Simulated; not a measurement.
# BiKO5Li6, a composed functional: a self-consistent calculation at fixed positions

Program: an electronic-structure code (development build), plane waves with its own PAW datasets. The cell is a crystal's, with a point defect. It was generated, and needn't be a real material.

## Input

Lengths are in Å, energies in eV and positions fractional. Keys for the starting density, mixing and convergence are left out.

```yaml
crystal:
  lattice:
    - [4.072039, 2.350178, 2.555927]
    - [-4.098887, 2.536683, 2.416031]
    - [0.148094, -4.885883, 2.485002]
  atoms:
    - { symbol: Bi, position: [0.997338, 0.008365, 0.003965] }
    - { symbol: K, position: [0.500224, 0.503306, 0.502384] }
    - { symbol: O, position: [0.288907, 0.906866, 0.275319] }
    - { symbol: O, position: [0.273351, 0.276179, 0.906919] }
    - { symbol: O, position: [0.909206, 0.279992, 0.281603] }
    - { symbol: O, position: [0.090988, 0.727963, 0.723584] }
    - { symbol: O, position: [0.724535, 0.719253, 0.089478] }
    - { symbol: Li, position: [0.653117, 0.339367, 0.997251] }
    - { symbol: Li, position: [0.001606, 0.656173, 0.34415] }
    - { symbol: Li, position: [0.336001, 0.997033, 0.649623] }
    - { symbol: Li, position: [0.344159, 0.660013, 0.002178] }
    - { symbol: Li, position: [0.996003, 0.341866, 0.657178] }
    - { symbol: Li, position: [0.660752, 0.000462, 0.342548] }
kpoints:
  mp_grid: { grid: [4, 4, 4], shift: [0.5, 0.0, 0.0] }
magnetization:
  spin_polarized: false
scf:
  occupations: { method: cold, width: 0.2446 }
  lower_state_search: "off"
hamiltonian:
  pseudopotentials: { kind: paw }
  xc: { exchange: r2scan, correlation: pbesol }
basis:
  ecutwfc: 500
```

## Result

- Free energy: -18062.7776 eV per cell, -1389.4444 eV per atom (its zero depends on the PAW datasets)
- Energy extrapolated to zero smearing: -18062.7776 eV per cell
- Valence electrons: 72
- k-points at the start of the run: 32
- Spin: not polarised

Electrons near each atom are the smooth valence density's integral over a sphere (radii in Å: Bi 1.40, K 1.40, O 0.95, Li 1.40). The spheres may overlap, only waves up to 11 Å⁻¹ are summed, and the values aren't ionic charges.

| Atom | Electrons |
|---|---|
| Bi 1 | 13.13 |
| K 2 | 7.86 |
| O 3 | 5.74 |
| O 4 | 5.76 |
| O 5 | 5.80 |
| O 6 | 5.78 |
| O 7 | 5.75 |
| Li 8 | 3.45 |
| Li 9 | 3.66 |
| Li 10 | 3.61 |
| Li 11 | 3.94 |
| Li 12 | 3.39 |
| Li 13 | 3.64 |

Long-wave Fourier components of the smooth valence density, as its integral over the cell times exp(-iG·r), in electrons:

| h k l | d, Å | Re | Im |
|---|---|---|---|
| 0 0 1 | 5.220 | 10.6 | -5.60 |
| 1 0 0 | 5.178 | 10.5 | -5.26 |
| 0 1 0 | 5.130 | 4.94 | 2.75 |
| 0 1 -1 | 4.275 | 9.92 | 3.43 |
| 1 0 -1 | 4.109 | 0.73 | -0.04 |
| 1 -1 0 | 4.081 | 9.42 | -2.93 |
| 1 0 1 | 3.356 | 16.7 | 2.15 |
| 1 1 0 | 3.323 | 10.2 | -5.25 |
| 1 -1 1 | 3.305 | 17.7 | 4.88 |
| 1 1 -1 | 3.288 | 10.4 | 2.13 |
| 0 1 1 | 3.250 | 10.1 | -4.74 |
| 1 -1 -1 | 3.132 | 9.88 | -2.62 |
| 0 1 -2 | 2.628 | -10.1 | -3.32 |
| 0 0 2 | 2.610 | 3.53 | 1.30 |

This state isn't known to be the ground state.
